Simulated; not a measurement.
# Bi2Au4, PBE: a self-consistent calculation at fixed positions

Program: an electronic-structure code (development build), plane waves with its own PAW datasets. The cell matches entry 9013900 of the Crystallography Open Database, at 1.034 times its volume per atom.

## Input

Lengths are in Å, energies in eV and positions fractional. Keys for the starting density, mixing and convergence are left out.

```yaml
crystal:
  lattice:
    - [0.0, 4.015474, 4.015474]
    - [4.015474, 0.0, 4.015474]
    - [4.015474, 4.015474, 0.0]
  atoms:
    - { symbol: Bi, position: [0.0, 0.0, 0.0] }
    - { symbol: Bi, position: [0.25, 0.25, 0.25] }
    - { symbol: Au, position: [0.625, 0.625, 0.625] }
    - { symbol: Au, position: [0.125, 0.625, 0.625] }
    - { symbol: Au, position: [0.625, 0.625, 0.125] }
    - { symbol: Au, position: [0.625, 0.125, 0.625] }
kpoints:
  mp_grid: { grid: [4, 4, 4], shift: [0.0, 0.0, 0.0] }
magnetization:
  spin_polarized: false
scf:
  occupations: { method: fermi_dirac }
  lower_state_search: "off"
hamiltonian:
  pseudopotentials: { kind: paw }
  xc: pbe
basis:
  ecutwfc: 420
```

## Result

- Free energy: -77390.8073 eV per cell, -12898.4679 eV per atom (its zero depends on the PAW datasets)
- Energy extrapolated to zero smearing: -77390.7857 eV per cell
- Valence electrons: 106
- k-points at the start of the run: 8
- Spin: not polarised

Electrons near each atom are the smooth valence density's integral over a sphere (radii in Å: Bi 1.40, Au 1.40). The spheres may overlap, only waves up to 11 Å⁻¹ are summed, and the values aren't ionic charges.

| Atom | Electrons |
|---|---|
| Bi 1 | 12.67 |
| Bi 2 | 12.67 |
| Au 3 | 17.84 |
| Au 4 | 17.84 |
| Au 5 | 17.84 |
| Au 6 | 17.84 |

Long-wave Fourier components of the smooth valence density, as its integral over the cell times exp(-iG·r), in electrons:

| h k l | d, Å | Re | Im |
|---|---|---|---|
| 0 0 1 | 4.637 | -10.6 | 10.6 |
| 0 1 0 | 4.637 | -10.6 | 10.6 |
| 1 0 0 | 4.637 | -10.6 | 10.6 |
| 1 1 1 | 4.637 | -10.6 | -10.6 |
| 0 1 -1 | 2.839 | 14.7 | 0.00 |
| 1 0 -1 | 2.839 | 14.7 | 0.00 |
| 1 1 2 | 2.839 | 14.7 | 0.00 |
| 1 2 1 | 2.839 | 14.7 | 0.00 |
| 1 -1 0 | 2.839 | 14.7 | 0.00 |
| 2 1 1 | 2.839 | 14.7 | 0.00 |
| 0 1 2 | 2.421 | 19.2 | 19.2 |
| 0 2 1 | 2.421 | 19.2 | 19.2 |
| 1 0 2 | 2.421 | 19.2 | 19.2 |
| 1 1 -1 | 2.421 | 19.2 | -19.2 |

This state isn't known to be the ground state.
